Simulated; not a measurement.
# Se4CrTa2, PBE: a self-consistent calculation at fixed positions

Program: an electronic-structure code (development build), plane waves with its own PAW datasets. The cell is a known structure type with other elements put in, then strained and with its atoms displaced. It was generated, and needn't be a real material.

## Input

Lengths are in Å, energies in eV and positions fractional. Keys for the starting density, mixing and convergence are left out.

```yaml
crystal:
  lattice:
    - [-0.022282, 3.490699, -0.00337]
    - [4.188719, -1.776109, 5.565322]
    - [3.062845, -0.014145, -5.467071]
  atoms:
    - { symbol: Se, position: [0.639656, 0.292643, 0.980356] }
    - { symbol: Se, position: [0.340641, 0.718377, 0.004202] }
    - { symbol: Cr, position: [0.005229, 0.005803, 0.995067] }
    - { symbol: Se, position: [0.894339, 0.782481, 0.535108] }
    - { symbol: Se, position: [0.093495, 0.218672, 0.430507] }
    - { symbol: Ta, position: [0.285556, 0.504705, 0.333586] }
    - { symbol: Ta, position: [0.735202, 0.473857, 0.673982] }
kpoints:
  mp_grid: { grid: [5, 3, 3], shift: [0.0, 0.5, 0.5] }
magnetization:
  spin_polarized: false
scf:
  occupations: { method: fermi_dirac }
  lower_state_search: "off"
hamiltonian:
  pseudopotentials: { kind: paw }
  xc: pbe
basis:
  ecutwfc: 420
```

## Result

- Free energy: -45121.2507 eV per cell, -6445.8930 eV per atom (its zero depends on the PAW datasets)
- Energy extrapolated to zero smearing: -45121.1447 eV per cell
- Valence electrons: 104
- k-points at the start of the run: 23
- Spin: not polarised

Electrons near each atom are the smooth valence density's integral over a sphere (radii in Å: Se 1.40, Cr 1.40, Ta 1.40). The spheres may overlap, only waves up to 11 Å⁻¹ are summed, and the values aren't ionic charges.

| Atom | Electrons |
|---|---|
| Se 1 | 15.14 |
| Se 2 | 15.10 |
| Cr 3 | 13.13 |
| Se 4 | 15.26 |
| Se 5 | 15.51 |
| Ta 6 | 11.51 |
| Ta 7 | 11.40 |

Long-wave Fourier components of the smooth valence density, as its integral over the cell times exp(-iG·r), in electrons:

| h k l | d, Å | Re | Im |
|---|---|---|---|
| 0 1 0 | 6.364 | -10.0 | -1.69 |
| 0 0 1 | 5.732 | 3.64 | -0.90 |
| 0 1 -1 | 5.507 | 15.4 | 0.24 |
| 0 1 1 | 3.597 | 3.49 | -0.98 |
| 0 2 -1 | 3.432 | 8.69 | -2.13 |
| 1 -1 0 | 3.376 | 13.0 | -0.81 |
| 1 0 0 | 3.356 | 12.8 | -0.35 |
| 0 2 0 | 3.182 | -17.6 | 2.69 |
| 0 1 -2 | 3.129 | -0.13 | 3.28 |
| 1 0 -1 | 3.054 | -2.25 | -0.39 |
| 1 -1 1 | 3.043 | -2.65 | -4.91 |
| 0 0 2 | 2.866 | 39.6 | 6.49 |
| 1 -1 -1 | 2.791 | -35.4 | 1.51 |
| 1 0 1 | 2.761 | -33.1 | -3.52 |

This state isn't known to be the ground state.
